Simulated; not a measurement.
# YBa2, a composed functional: a self-consistent calculation at fixed positions

Program: an electronic-structure code (development build), plane waves with its own PAW datasets. The cell is a known structure type with other elements put in, then strained and with its atoms displaced. It was generated, and needn't be a real material.

## Input

Lengths are in Å, energies in eV and positions fractional. Keys for the starting density, mixing and convergence are left out.

```yaml
crystal:
  lattice:
    - [0.002894, 4.306582, 0.004473]
    - [4.304413, 0.002894, 0.000461]
    - [2.152832, 2.146779, -7.642807]
  atoms:
    - { symbol: "Y", position: [0.976371, 0.01981, 0.02379] }
    - { symbol: Ba, position: [0.31498, 0.326835, 0.261292] }
    - { symbol: Ba, position: [0.679493, 0.593186, 0.772231] }
kpoints:
  mp_grid: { grid: [4, 4, 3], shift: [0.5, 0.0, 0.0] }
magnetization:
  spin_polarized: false
scf:
  occupations: { method: fermi_dirac, width: 0.0479 }
  lower_state_search: "off"
hamiltonian:
  pseudopotentials: { kind: paw }
  xc:
    exchange: { pbe: { weight: 1.0, kappa: 1.127, mu: 0.1889 } }
    correlation: pbe
basis:
  ecutwfc: 420
```

## Result

- Free energy: -15677.8744 eV per cell, -5225.9581 eV per atom (its zero depends on the PAW datasets)
- Energy extrapolated to zero smearing: -15677.8554 eV per cell
- Valence electrons: 31
- k-points at the start of the run: 24
- Spin: not polarised

Electrons near each atom are the smooth valence density's integral over a sphere (radii in Å: Y 1.40, Ba 1.40). The spheres may overlap, only waves up to 11 Å⁻¹ are summed, and the values aren't ionic charges.

| Atom | Electrons |
|---|---|
| Y 1 | 8.89 |
| Ba 2 | 7.42 |
| Ba 3 | 7.41 |

Long-wave Fourier components of the smooth valence density, as its integral over the cell times exp(-iG·r), in electrons:

| h k l | d, Å | Re | Im |
|---|---|---|---|
| 0 0 1 | 7.645 | 10.1 | -1.50 |
| 1 0 0 | 4.147 | 2.53 | 0.96 |
| 0 1 0 | 4.144 | 0.02 | -2.65 |
| 0 1 1 | 4.143 | -1.33 | -3.07 |
| 1 0 1 | 4.143 | -2.78 | 0.84 |
| 0 0 2 | 3.823 | -3.20 | 0.10 |
| 1 0 -1 | 3.293 | 12.4 | 2.54 |
| 0 1 -1 | 3.289 | 11.0 | 2.10 |
| 0 1 2 | 3.288 | 10.0 | -2.14 |
| 1 0 2 | 3.286 | 8.28 | -1.38 |
| 1 1 1 | 3.046 | 11.4 | 0.36 |
| 1 -1 0 | 3.042 | 11.4 | -0.14 |
| 1 1 0 | 2.832 | 2.34 | -0.56 |
| 1 1 2 | 2.829 | 7.22 | -1.12 |

This state isn't known to be the ground state.
